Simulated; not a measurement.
# Ga3Mg3La3, HSE06: a self-consistent calculation at fixed positions

Program: an electronic-structure code (development build), plane waves with its own PAW datasets. The cell is strained, with displaced atoms. It was generated, and needn't be a real material.

## Input

Lengths are in Å, energies in eV and positions fractional. Keys for the starting density, mixing and convergence are left out.

```yaml
crystal:
  lattice:
    - [7.749022, 0.076034, 0.057473]
    - [-3.808663, 6.558206, -0.07614]
    - [0.034747, -0.033093, 4.671547]
  atoms:
    - { symbol: Ga, position: [0.313881, 0.686807, 0.444475] }
    - { symbol: Ga, position: [0.65957, 0.323757, 0.459771] }
    - { symbol: Ga, position: [0.005851, 0.977719, 0.968912] }
    - { symbol: Mg, position: [0.26207, 0.987508, 0.517751] }
    - { symbol: Mg, position: [0.742794, 0.728699, 0.431935] }
    - { symbol: Mg, position: [0.033201, 0.238707, 0.532684] }
    - { symbol: La, position: [0.557984, 0.985058, 0.99637] }
    - { symbol: La, position: [0.424017, 0.469674, 0.988474] }
    - { symbol: La, position: [0.009903, 0.546108, 0.960886] }
kpoints:
  mp_grid: { grid: [2, 2, 2], shift: [0, 0, 0] }
magnetization:
  spin_polarized: false
scf:
  occupations: { method: cold, width: 0.0716 }
hamiltonian:
  pseudopotentials: { kind: paw }
  xc: hse06
basis:
  ecutwfc: 420
```

## Result

The hybrid ran on the mesh above. Its free energy and density were then corrected to a 3×3×4 mesh, by adding the change that a PBE run showed between the two meshes.

- Free energy: -35889.6259 eV per cell, -3987.7362 eV per atom (its zero depends on the PAW datasets)
- Valence electrons: 102
- k-points at the start of the run: 8
- Spin: not polarised

Electrons near each atom are the smooth valence density's integral over a sphere (radii in Å: Ga 1.40, Mg 1.40, La 1.40). The spheres may overlap, only waves up to 11 Å⁻¹ are summed, and the values aren't ionic charges.

| Atom | Electrons |
|---|---|
| Ga 1 | 12.17 |
| Ga 2 | 11.94 |
| Ga 3 | 11.86 |
| Mg 4 | 8.99 |
| Mg 5 | 8.90 |
| Mg 6 | 8.89 |
| La 7 | 8.17 |
| La 8 | 8.17 |
| La 9 | 8.18 |

Long-wave Fourier components of the smooth valence density, as its integral over the cell times exp(-iG·r), in electrons:

| h k l | d, Å | Re | Im |
|---|---|---|---|
| 1 0 0 | 6.739 | 1.43 | -4.70 |
| 1 -1 0 | 6.623 | -0.52 | -0.55 |
| 0 1 0 | 6.595 | 2.16 | 4.30 |
| 0 0 1 | 4.671 | -14.0 | -2.94 |
| 2 -1 0 | 3.874 | 20.8 | 9.53 |
| 1 1 0 | 3.857 | 15.9 | -8.05 |
| 1 -1 1 | 3.854 | 8.68 | 5.40 |
| 1 0 1 | 3.849 | 11.6 | 8.80 |
| 0 1 -1 | 3.838 | 0.59 | -1.92 |
| 1 0 -1 | 3.829 | 4.19 | -5.89 |
| 1 -2 0 | 3.791 | 13.3 | -7.62 |
| 0 1 1 | 3.786 | 10.8 | 6.70 |
| 1 -1 -1 | 3.781 | 8.95 | 1.81 |
| 2 0 0 | 3.369 | 1.72 | -4.98 |

This state isn't known to be the ground state.
